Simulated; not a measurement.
# Ru4Yb2Ge4, PBE: a self-consistent calculation at fixed positions

Program: an electronic-structure code (development build), plane waves with its own PAW datasets. The cell is a known structure type with other elements put in, at an estimated volume. It was generated, and needn't be a real material.

## Input

Lengths are in Å, energies in eV and positions fractional. Keys for the starting density, mixing and convergence are left out.

```yaml
crystal:
  lattice:
    - [2.12086157, 6.3625847, -4.85566027]
    - [4.24172313, 0.0, 0.0]
    - [-2.12086157, 2.12086157, 4.85566027]
  atoms:
    - { symbol: Ru, position: [0.125, 0.25, 0.625], spin: 2.0 }
    - { symbol: Ru, position: [0.625, 0.25, 0.125], spin: 2.0 }
    - { symbol: Ru, position: [0.375, 0.75, 0.875], spin: 2.0 }
    - { symbol: Ru, position: [0.875, 0.75, 0.375], spin: 2.0 }
    - { symbol: Yb, position: [0.0, 0.0, 0.0], spin: 1.0 }
    - { symbol: Yb, position: [0.5, 0.0, 0.5], spin: 1.0 }
    - { symbol: Ge, position: [0.3125, 0.375, 0.0625] }
    - { symbol: Ge, position: [0.8125, 0.375, 0.5625] }
    - { symbol: Ge, position: [0.1875, 0.625, 0.4375] }
    - { symbol: Ge, position: [0.6875, 0.625, 0.9375] }
kpoints:
  mp_grid: { grid: [3, 5, 4], shift: [0.0, 0.0, 0.5] }
magnetization:
  spin_polarized: true
scf:
  occupations: { method: gaussian, width: 0.084 }
hamiltonian:
  pseudopotentials: { kind: paw }
  xc: pbe
basis:
  ecutwfc: 420
```

## Result

- Free energy: -68289.8097 eV per cell, -6828.9810 eV per atom (its zero depends on the PAW datasets)
- Energy extrapolated to zero smearing: -68289.7945 eV per cell
- Valence electrons: 168
- k-points at the start of the run: 30
- Spin: collinear, with every site's spin moment under 0.01 μB

Electrons near each atom are the smooth valence density's integral over a sphere (radii in Å: Ru 1.40, Yb 1.40, Ge 1.40). The spheres may overlap, only waves up to 11 Å⁻¹ are summed, and the values aren't ionic charges.

| Atom | Electrons |
|---|---|
| Ru 1 | 15.36 |
| Ru 2 | 15.36 |
| Ru 3 | 15.36 |
| Ru 4 | 15.36 |
| Yb 5 | 22.01 |
| Yb 6 | 22.01 |
| Ge 7 | 13.56 |
| Ge 8 | 13.56 |
| Ge 9 | 13.56 |
| Ge 10 | 13.56 |

Long-wave Fourier components of the smooth valence density, as its integral over the cell times exp(-iG·r), in electrons:

| h k l | d, Å | Re | Im |
|---|---|---|---|
| 1 0 -1 | 4.856 | -12.0 | 0.00 |
| 1 0 1 | 3.887 | 6.32 | 0.00 |
| 2 0 0 | 3.887 | 6.32 | 0.00 |
| 0 1 0 | 3.887 | 6.32 | 0.00 |
| 1 1 -1 | 3.887 | 6.32 | 0.00 |
| 1 -1 1 | 2.999 | 32.8 | 0.00 |
| 2 1 0 | 2.999 | 32.8 | 0.00 |
| 0 0 2 | 2.573 | 54.6 | 0.00 |
| 3 0 -1 | 2.573 | 54.6 | 0.00 |
| 1 -1 -1 | 2.573 | 54.6 | 0.00 |
| 2 1 -2 | 2.573 | 54.6 | 0.00 |
| 0 1 -2 | 2.552 | 62.1 | 0.00 |
| 1 1 1 | 2.552 | 62.1 | 0.00 |
| 2 -1 0 | 2.552 | 62.1 | 0.00 |

This state isn't known to be the ground state.
